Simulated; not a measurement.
# CrCaF6, r2SCAN +U: a self-consistent calculation at fixed positions

Program: an electronic-structure code (development build), plane waves with its own PAW datasets. The cell matches entry 1525280 of the Crystallography Open Database, at 1.013 times its volume per atom.

## Input

Lengths are in Å, energies in eV and positions fractional. Keys for the starting density, mixing and convergence are left out.

```yaml
crystal:
  lattice:
    - [2.67971143, 1.54713159, 4.73837864]
    - [-2.67971143, 1.54713159, 4.73837864]
    - [0.0, -3.09426319, 4.73837864]
  atoms:
    - { symbol: Cr, position: [0.0, 0.0, 0.0] }
    - { symbol: Ca, position: [0.5, 0.5, 0.5] }
    - { symbol: F, position: [0.22, 0.63, 0.925] }
    - { symbol: F, position: [0.925, 0.22, 0.63] }
    - { symbol: F, position: [0.63, 0.925, 0.22] }
    - { symbol: F, position: [0.78, 0.37, 0.075] }
    - { symbol: F, position: [0.075, 0.78, 0.37] }
    - { symbol: F, position: [0.37, 0.075, 0.78] }
kpoints:
  mp_grid: { grid: [4, 4, 4], shift: [0.0, 0.0, 0.0] }
magnetization:
  spin_polarized: true
scf:
  occupations: { method: fermi_dirac, width: 0.0389 }
hamiltonian:
  pseudopotentials: { kind: paw }
  xc: r2scan
  hubbard:
    projectors: all-electron-ortho-atomic
    sites: [{ species: Cr, l: d, u_eff: 6.34 }]
basis:
  ecutwfc: 500
```

## Result

- Free energy: -10067.0939 eV per cell, -1258.3867 eV per atom (its zero depends on the PAW datasets)
- Energy extrapolated to zero smearing: -10067.0939 eV per cell
- Valence electrons: 66
- k-points at the start of the run: 14
- Spin: collinear
- Total spin moment of the cell: about 2.0 μB

Electrons near each atom are the smooth valence density's integral over a sphere (radii in Å: Cr 1.40, Ca 1.40, F 0.96). The spheres may overlap, only waves up to 11 Å⁻¹ are summed, and the values aren't ionic charges. The spin moments are the program's own, from other spheres that don't overlap.

| Atom | Electrons | Spin moment, μB |
|---|---|---|
| Cr 1 | 14.02 | 1.89 |
| Ca 2 | 8.44 | 0.00 |
| F 3 | 6.73 | -0.04 |
| F 4 | 6.73 | -0.04 |
| F 5 | 6.73 | -0.04 |
| F 6 | 6.73 | -0.04 |
| F 7 | 6.73 | -0.04 |
| F 8 | 6.73 | -0.04 |

Eigenvalues of the Hubbard occupation matrices (spin up; spin down):

- Cr 1 3d: 0.26 0.36 0.36 0.97 0.97; 0.09 0.09 0.12 0.25 0.25

Long-wave Fourier components of the smooth valence density, as its integral over the cell times exp(-iG·r), in electrons:

| h k l | d, Å | Re | Im |
|---|---|---|---|
| 1 1 1 | 4.738 | 9.82 | 0.00 |
| 0 0 1 | 4.412 | 8.68 | 0.00 |
| 0 1 0 | 4.412 | 8.68 | 0.00 |
| 1 0 0 | 4.412 | 8.68 | 0.00 |
| 1 0 1 | 3.886 | 20.1 | 0.00 |
| 0 1 1 | 3.886 | 20.1 | 0.00 |
| 1 1 0 | 3.886 | 20.1 | 0.00 |
| 1 1 2 | 2.822 | 12.5 | 0.00 |
| 2 1 1 | 2.822 | 12.5 | 0.00 |
| 1 2 1 | 2.822 | 12.5 | 0.00 |
| 1 -1 0 | 2.680 | -1.01 | 0.00 |
| 0 1 -1 | 2.680 | -1.01 | 0.00 |
| 1 0 -1 | 2.680 | -1.01 | 0.00 |
| 2 1 2 | 2.424 | 0.13 | 0.00 |

This state isn't known to be the ground state.
